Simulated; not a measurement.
# Sr11S12, r2SCAN: a self-consistent calculation at fixed positions

Program: an electronic-structure code (development build), plane waves with its own PAW datasets. The cell is a crystal's, with a point defect. It was generated, and needn't be a real material.

## Input

Lengths are in Å, energies in eV and positions fractional. Keys for the starting density, mixing and convergence are left out.

```yaml
crystal:
  lattice:
    - [0.0, 6.05831437, 6.05831437]
    - [6.05831437, 0.0, 6.05831437]
    - [9.08747156, 9.08747156, 0.0]
  atoms:
    - { symbol: Sr, position: [0.0, 0.0, 0.333333333] }
    - { symbol: Sr, position: [0.0, 0.0, 0.666666667] }
    - { symbol: Sr, position: [0.0, 0.5, 0.0] }
    - { symbol: Sr, position: [0.0, 0.5, 0.333333333] }
    - { symbol: Sr, position: [0.0, 0.5, 0.666666667] }
    - { symbol: Sr, position: [0.5, 0.0, 0.0] }
    - { symbol: Sr, position: [0.5, 0.0, 0.333333333] }
    - { symbol: Sr, position: [0.5, 0.0, 0.666666667] }
    - { symbol: Sr, position: [0.5, 0.5, 0.0] }
    - { symbol: Sr, position: [0.5, 0.5, 0.333333333] }
    - { symbol: Sr, position: [0.5, 0.5, 0.666666667] }
    - { symbol: S, position: [0.25, 0.25, 0.166666667] }
    - { symbol: S, position: [0.25, 0.25, 0.5] }
    - { symbol: S, position: [0.25, 0.25, 0.833333333], spin: 0.1667 }
    - { symbol: S, position: [0.25, 0.75, 0.166666667], spin: 0.1667 }
    - { symbol: S, position: [0.25, 0.75, 0.5] }
    - { symbol: S, position: [0.25, 0.75, 0.833333333], spin: 0.1667 }
    - { symbol: S, position: [0.75, 0.25, 0.166666667], spin: 0.1667 }
    - { symbol: S, position: [0.75, 0.25, 0.5] }
    - { symbol: S, position: [0.75, 0.25, 0.833333333], spin: 0.1667 }
    - { symbol: S, position: [0.75, 0.75, 0.166666667], spin: 0.1667 }
    - { symbol: S, position: [0.75, 0.75, 0.5] }
    - { symbol: S, position: [0.75, 0.75, 0.833333333] }
kpoints:
  mp_grid: { grid: [3, 3, 2], shift: [0.0, 0.0, 0.0] }
magnetization:
  spin_polarized: true
scf:
  occupations: { method: fermi_dirac }
hamiltonian:
  pseudopotentials: { kind: paw }
  xc: r2scan
basis:
  ecutwfc: 500
total_charge: -1
```

## Result

- Free energy: -50022.1972 eV per cell, -2174.8781 eV per atom (its zero depends on the PAW datasets)
- Energy extrapolated to zero smearing: -50022.0559 eV per cell
- Valence electrons: 183
- k-points at the start of the run: 8
- Spin: collinear, with every site's spin moment under 0.01 μB

Electrons near each atom are the smooth valence density's integral over a sphere (radii in Å: Sr 1.40, S 1.32). The spheres may overlap, only waves up to 11 Å⁻¹ are summed, and the values aren't ionic charges.

| Atom | Electrons |
|---|---|
| Sr 1 | 8.02 |
| Sr 2 | 8.02 |
| Sr 3 | 8.02 |
| Sr 4 | 8.02 |
| Sr 5 | 8.02 |
| Sr 6 | 8.02 |
| Sr 7 | 8.02 |
| Sr 8 | 8.02 |
| Sr 9 | 8.02 |
| Sr 10 | 8.03 |
| Sr 11 | 8.03 |
| S 12 | 5.39 |
| S 13 | 5.39 |
| S 14 | 5.32 |
| S 15 | 5.32 |
| S 16 | 5.39 |
| S 17 | 5.32 |
| S 18 | 5.32 |
| S 19 | 5.39 |
| S 20 | 5.32 |
| S 21 | 5.32 |
| S 22 | 5.39 |
| S 23 | 5.39 |

Long-wave Fourier components of the smooth valence density, as its integral over the cell times exp(-iG·r), in electrons:

| h k l | d, Å | Re | Im |
|---|---|---|---|
| 0 0 1 | 10.493 | -8.98 | 0.00 |
| 1 1 1 | 7.420 | -8.32 | 0.00 |
| 0 1 1 | 6.995 | -8.11 | 0.00 |
| 1 0 1 | 6.995 | -8.11 | 0.00 |
| 0 1 0 | 6.995 | -8.21 | 0.00 |
| 1 0 0 | 6.995 | -8.21 | 0.00 |
| 1 1 2 | 6.058 | -7.78 | 0.00 |
| 1 1 0 | 6.058 | -7.63 | 0.00 |
| 0 0 2 | 5.247 | -7.37 | 0.00 |
| 0 1 2 | 5.090 | -6.98 | 0.00 |
| 1 0 2 | 5.090 | -6.98 | 0.00 |
| 0 1 -1 | 5.090 | -7.11 | 0.00 |
| 1 0 -1 | 5.090 | -7.11 | 0.00 |
| 1 1 3 | 4.284 | -6.30 | 0.00 |

This state isn't known to be the ground state.
